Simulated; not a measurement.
# Cl12Te2K4, r2SCAN: a self-consistent calculation at fixed positions

Program: an electronic-structure code (development build), plane waves with its own PAW datasets. The cell is a crystal's, with a point defect. It was generated, and needn't be a real material.

## Input

Lengths are in Å, energies in eV and positions fractional. Keys for the starting density, mixing and convergence are left out.

```yaml
crystal:
  lattice:
    - [-3.619493, 10.809967, 5.083049]
    - [7.200074, -0.011174, -0.003811]
    - [3.597145, 3.596107, -5.083544]
  atoms:
    - { symbol: Cl, position: [0.991978, 0.996627, 0.028153] }
    - { symbol: Te, position: [0.501693, 0.995501, 0.507632] }
    - { symbol: K, position: [0.121338, 0.718536, 0.636136] }
    - { symbol: K, position: [0.616868, 0.759482, 0.107212] }
    - { symbol: K, position: [0.373445, 0.251244, 0.874087] }
    - { symbol: K, position: [0.857965, 0.247751, 0.39221] }
    - { symbol: Cl, position: [0.128906, 0.254997, 0.609134] }
    - { symbol: Cl, position: [0.622581, 0.242797, 0.156677] }
    - { symbol: Cl, position: [0.370759, 0.758823, 0.863647] }
    - { symbol: Cl, position: [0.879035, 0.751118, 0.377429] }
    - { symbol: Cl, position: [0.116762, 0.258769, 0.114522] }
    - { symbol: Cl, position: [0.626549, 0.260579, 0.62201] }
    - { symbol: Cl, position: [0.122964, 0.757295, 0.106332] }
    - { symbol: Te, position: [0.619061, 0.768717, 0.620705] }
    - { symbol: Cl, position: [0.364201, 0.751355, 0.379581] }
    - { symbol: Cl, position: [0.868255, 0.747886, 0.887249] }
    - { symbol: Cl, position: [0.369839, 0.258639, 0.387387] }
    - { symbol: Cl, position: [0.866807, 0.267045, 0.85847] }
kpoints:
  mp_grid: { grid: [2, 3, 3], shift: [0.5, 0.5, 0.0] }
magnetization:
  spin_polarized: false
scf:
  occupations: { method: fermi_dirac, width: 0.0102 }
  lower_state_search: "off"
hamiltonian:
  pseudopotentials: { kind: paw }
  xc: r2scan
basis:
  ecutwfc: 500
```

## Result

- Free energy: -33177.1480 eV per cell, -1843.1749 eV per atom (its zero depends on the PAW datasets)
- Energy extrapolated to zero smearing: -33177.1478 eV per cell
- Valence electrons: 152
- k-points at the start of the run: 9
- Spin: not polarised

Electrons near each atom are the smooth valence density's integral over a sphere (radii in Å: Cl 1.28, Te 1.40, K 1.40). The spheres may overlap, only waves up to 11 Å⁻¹ are summed, and the values aren't ionic charges.

| Atom | Electrons |
|---|---|
| Cl 1 | 5.89 |
| Te 2 | 14.17 |
| K 3 | 7.78 |
| K 4 | 7.79 |
| K 5 | 7.78 |
| K 6 | 7.79 |
| Cl 7 | 6.05 |
| Cl 8 | 6.25 |
| Cl 9 | 6.21 |
| Cl 10 | 6.07 |
| Cl 11 | 6.05 |
| Cl 12 | 6.19 |
| Cl 13 | 6.06 |
| Te 14 | 14.37 |
| Cl 15 | 6.17 |
| Cl 16 | 6.06 |
| Cl 17 | 6.13 |
| Cl 18 | 6.07 |

Long-wave Fourier components of the smooth valence density, as its integral over the cell times exp(-iG·r), in electrons:

| h k l | d, Å | Re | Im |
|---|---|---|---|
| 1 0 0 | 11.753 | -15.4 | 6.41 |
| 1 -1 0 | 6.145 | -6.70 | 8.00 |
| 0 1 1 | 6.134 | -13.7 | -3.52 |
| 0 0 1 | 6.131 | -15.0 | 7.11 |
| 1 -1 -1 | 5.878 | 22.5 | -6.34 |
| 1 0 1 | 5.877 | 20.8 | -9.22 |
| 2 0 0 | 5.877 | 17.6 | -7.68 |
| 0 1 0 | 5.872 | 18.6 | 8.02 |
| 2 -1 0 | 5.100 | 4.96 | -4.15 |
| 1 1 1 | 5.084 | 19.6 | -3.99 |
| 1 0 -1 | 5.082 | 19.7 | 0.56 |
| 2 0 1 | 4.673 | -2.01 | 4.58 |
| 2 -1 -1 | 4.673 | -3.33 | 10.6 |
| 1 1 0 | 4.663 | -13.8 | -2.79 |

This state isn't known to be the ground state.
